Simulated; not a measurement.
# B2Cl6, PBE: a self-consistent calculation at fixed positions

Program: an electronic-structure code (development build), plane waves with its own PAW datasets. The cell is strained, with displaced atoms. It was generated, and needn't be a real material.

## Input

Lengths are in Å, energies in eV and positions fractional. Keys for the starting density, mixing and convergence are left out.

```yaml
crystal:
  lattice:
    - [6.045303, -0.046336, 0.091541]
    - [-3.06278, 5.325441, 0.010997]
    - [0.098444, 0.070492, 6.634515]
  atoms:
    - { symbol: B, position: [0.333976, 0.672126, 0.253445] }
    - { symbol: B, position: [0.671619, 0.343217, 0.742854] }
    - { symbol: Cl, position: [0.329067, 0.002103, 0.251218] }
    - { symbol: Cl, position: [0.332076, 0.32663, 0.752299] }
    - { symbol: Cl, position: [0.996334, 0.334944, 0.253688] }
    - { symbol: Cl, position: [0.668661, 0.002634, 0.748886] }
    - { symbol: Cl, position: [0.665404, 0.660045, 0.246384] }
    - { symbol: Cl, position: [0.000459, 0.667797, 0.746995] }
kpoints:
  mp_grid: { grid: [4, 4, 3], shift: [0.5, 0.0, 0.5] }
magnetization:
  spin_polarized: false
scf:
  occupations: { method: fermi_dirac }
  lower_state_search: "off"
hamiltonian:
  pseudopotentials: { kind: paw }
  xc: pbe
basis:
  ecutwfc: 420
```

## Result

- Free energy: -6791.9752 eV per cell, -848.9969 eV per atom (its zero depends on the PAW datasets)
- Energy extrapolated to zero smearing: -6791.9752 eV per cell
- Valence electrons: 48
- k-points at the start of the run: 24
- Spin: not polarised

Electrons near each atom are the smooth valence density's integral over a sphere (radii in Å: B 1.15, Cl 1.28). The spheres may overlap, only waves up to 11 Å⁻¹ are summed, and the values aren't ionic charges.

| Atom | Electrons |
|---|---|
| B 1 | 2.29 |
| B 2 | 2.36 |
| Cl 3 | 6.10 |
| Cl 4 | 6.12 |
| Cl 5 | 6.11 |
| Cl 6 | 6.10 |
| Cl 7 | 6.10 |
| Cl 8 | 6.13 |

Long-wave Fourier components of the smooth valence density, as its integral over the cell times exp(-iG·r), in electrons:

| h k l | d, Å | Re | Im |
|---|---|---|---|
| 0 0 1 | 6.631 | -0.27 | 0.01 |
| 0 1 0 | 5.301 | -2.06 | -0.26 |
| 1 -1 0 | 5.286 | -1.99 | -0.65 |
| 1 0 0 | 5.215 | -1.78 | 0.09 |
| 0 1 1 | 4.185 | 2.95 | 0.37 |
| 1 0 1 | 4.174 | -3.18 | 0.04 |
| 1 -1 1 | 4.165 | 3.15 | 0.06 |
| 1 -1 -1 | 4.102 | -2.39 | -0.03 |
| 0 1 -1 | 4.097 | -2.91 | -0.22 |
| 1 0 -1 | 4.028 | 2.65 | -0.03 |
| 0 0 2 | 3.316 | -26.0 | -0.09 |
| 1 -2 0 | 3.072 | -8.32 | 0.20 |
| 1 1 0 | 3.030 | -8.20 | -0.27 |
| 2 -1 0 | 3.021 | -8.75 | -0.07 |

This state isn't known to be the ground state.
